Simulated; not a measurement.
# EuBaCu2F5, r2SCAN +U: a self-consistent calculation at fixed positions

Program: an electronic-structure code (development build), plane waves with its own PAW datasets. The cell is a known structure type with other elements put in, at an estimated volume. It was generated, and needn't be a real material.

## Input

Lengths are in Å, energies in eV and positions fractional. Keys for the starting density, mixing and convergence are left out.

```yaml
crystal:
  lattice:
    - [4.185021, 0.0, 0.0]
    - [0.0, 4.180137, 0.0]
    - [0.0, 0.0, 8.062214]
  atoms:
    - { symbol: Eu, position: [0.0, 0.0, 0.5], spin: -7.0 }
    - { symbol: Ba, position: [0.0, 0.0, 0.0] }
    - { symbol: Cu, position: [0.5, 0.5, 0.2634], spin: 1.0 }
    - { symbol: Cu, position: [0.5, 0.5, 0.7366], spin: -1.0 }
    - { symbol: F, position: [0.5, 0.5, 0.0] }
    - { symbol: F, position: [0.5, 0.0, 0.3153] }
    - { symbol: F, position: [0.5, 0.0, 0.6847] }
    - { symbol: F, position: [0.0, 0.5, 0.3121] }
    - { symbol: F, position: [0.0, 0.5, 0.6879] }
kpoints:
  mp_grid: { grid: [4, 4, 3], shift: [0.5, 0.5, 0.5] }
magnetization:
  spin_polarized: true
scf:
  occupations: { method: fermi_dirac, width: 0.0133 }
hamiltonian:
  pseudopotentials: { kind: paw }
  xc: r2scan
  hubbard:
    projectors: all-electron-ortho-atomic
    sites:
      - { species: Cu, l: d, u_eff: 3.65 }
      - { species: Eu, l: f, u_eff: 3.1 }
    double_counting: amf
basis:
  ecutwfc: 500
```

## Result

- Free energy: -32064.4571 eV per cell, -3562.7175 eV per atom (its zero depends on the PAW datasets)
- Energy extrapolated to zero smearing: -32064.4559 eV per cell
- Valence electrons: 100
- k-points at the start of the run: 24 (the crystal's symmetry wasn't imposed)
- Spin: collinear
- Total spin moment of the cell: about -1.4 μB

Electrons near each atom are the smooth valence density's integral over a sphere (radii in Å: Eu 1.40, Ba 1.40, Cu 1.40, F 0.96). The spheres may overlap, only waves up to 11 Å⁻¹ are summed, and the values aren't ionic charges. The spin moments are the program's own, from other spheres that don't overlap.

| Atom | Electrons | Spin moment, μB |
|---|---|---|
| Eu 1 | 14.74 | -0.98 |
| Ba 2 | 7.31 | -0.09 |
| Cu 3 | 18.51 | 0.00 |
| Cu 4 | 18.51 | 0.00 |
| F 5 | 6.72 | 0.00 |
| F 6 | 6.73 | 0.00 |
| F 7 | 6.73 | 0.00 |
| F 8 | 6.73 | 0.00 |
| F 9 | 6.73 | 0.00 |

Long-wave Fourier components of the smooth valence density, as its integral over the cell times exp(-iG·r), in electrons:

| h k l | d, Å | Re | Im |
|---|---|---|---|
| 0 0 1 | 8.062 | -14.0 | 0.00 |
| 1 0 0 | 4.185 | -21.5 | 0.00 |
| 0 1 0 | 4.180 | -21.5 | 0.00 |
| 0 0 2 | 4.031 | -25.7 | 0.00 |
| 1 0 1 | 3.714 | -9.90 | 0.00 |
| 1 0 -1 | 3.714 | -9.90 | 0.00 |
| 0 1 1 | 3.711 | -10.3 | 0.00 |
| 0 1 -1 | 3.711 | -10.3 | 0.00 |
| 1 1 0 | 2.958 | 25.7 | 0.00 |
| 1 -1 0 | 2.958 | 25.7 | 0.00 |
| 1 0 2 | 2.903 | 35.5 | 0.00 |
| 1 0 -2 | 2.903 | 35.5 | 0.00 |
| 0 1 2 | 2.902 | 36.1 | 0.00 |
| 0 1 -2 | 2.902 | 36.1 | 0.00 |

This state isn't known to be the ground state.
